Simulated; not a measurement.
# NKCa3, PBE: a self-consistent calculation at fixed positions

Program: an electronic-structure code (development build), plane waves with its own PAW datasets. The cell is a known structure type with other elements put in, then strained and with its atoms displaced. It was generated, and needn't be a real material.

## Input

Lengths are in Å, energies in eV and positions fractional. Keys for the starting density, mixing and convergence are left out.

```yaml
crystal:
  lattice:
    - [4.91369, 0.001473, 0.006253]
    - [0.001473, 4.932787, 0.002219]
    - [0.006253, 0.002219, 4.919573]
  atoms:
    - { symbol: "N", position: [0.494544, 0.53507, 0.470292] }
    - { symbol: K, position: [0.957475, 0.042868, 0.026659] }
    - { symbol: Ca, position: [0.003821, 0.508901, 0.505919] }
    - { symbol: Ca, position: [0.516105, 0.025497, 0.49258] }
    - { symbol: Ca, position: [0.514935, 0.507028, 0.978809] }
kpoints:
  mp_grid: { grid: [4, 4, 4], shift: [0.5, 0.0, 0.0] }
magnetization:
  spin_polarized: false
scf:
  occupations: { method: fermi_dirac }
  lower_state_search: "off"
hamiltonian:
  pseudopotentials: { kind: paw }
  xc: pbe
basis:
  ecutwfc: 420
```

## Result

- Free energy: -7372.0989 eV per cell, -1474.4198 eV per atom (its zero depends on the PAW datasets)
- Energy extrapolated to zero smearing: -7372.0422 eV per cell
- Valence electrons: 44
- k-points at the start of the run: 32
- Spin: not polarised

Electrons near each atom are the smooth valence density's integral over a sphere (radii in Å: N 1.02, K 1.40, Ca 1.40). The spheres may overlap, only waves up to 11 Å⁻¹ are summed, and the values aren't ionic charges.

| Atom | Electrons |
|---|---|
| N 1 | 4.71 |
| K 2 | 7.98 |
| Ca 3 | 8.58 |
| Ca 4 | 8.58 |
| Ca 5 | 8.58 |

Long-wave Fourier components of the smooth valence density, as its integral over the cell times exp(-iG·r), in electrons:

| h k l | d, Å | Re | Im |
|---|---|---|---|
| 0 1 0 | 4.933 | -5.53 | -1.28 |
| 0 0 1 | 4.920 | -5.38 | -1.01 |
| 1 0 0 | 4.914 | -5.49 | 2.92 |
| 0 1 1 | 3.485 | 2.81 | -2.90 |
| 1 1 0 | 3.482 | 3.39 | 0.50 |
| 0 1 -1 | 3.482 | 3.16 | 0.11 |
| 1 0 1 | 3.481 | 3.17 | 1.23 |
| 1 -1 0 | 3.480 | 2.38 | 2.96 |
| 1 0 -1 | 3.472 | 2.80 | 2.11 |
| 1 1 1 | 2.845 | 17.2 | -2.59 |
| 1 -1 1 | 2.843 | 17.3 | 1.23 |
| 1 -1 -1 | 2.840 | 16.2 | 2.27 |
| 1 1 -1 | 2.839 | 17.1 | -1.28 |
| 0 2 0 | 2.466 | 20.0 | -5.78 |

This state isn't known to be the ground state.
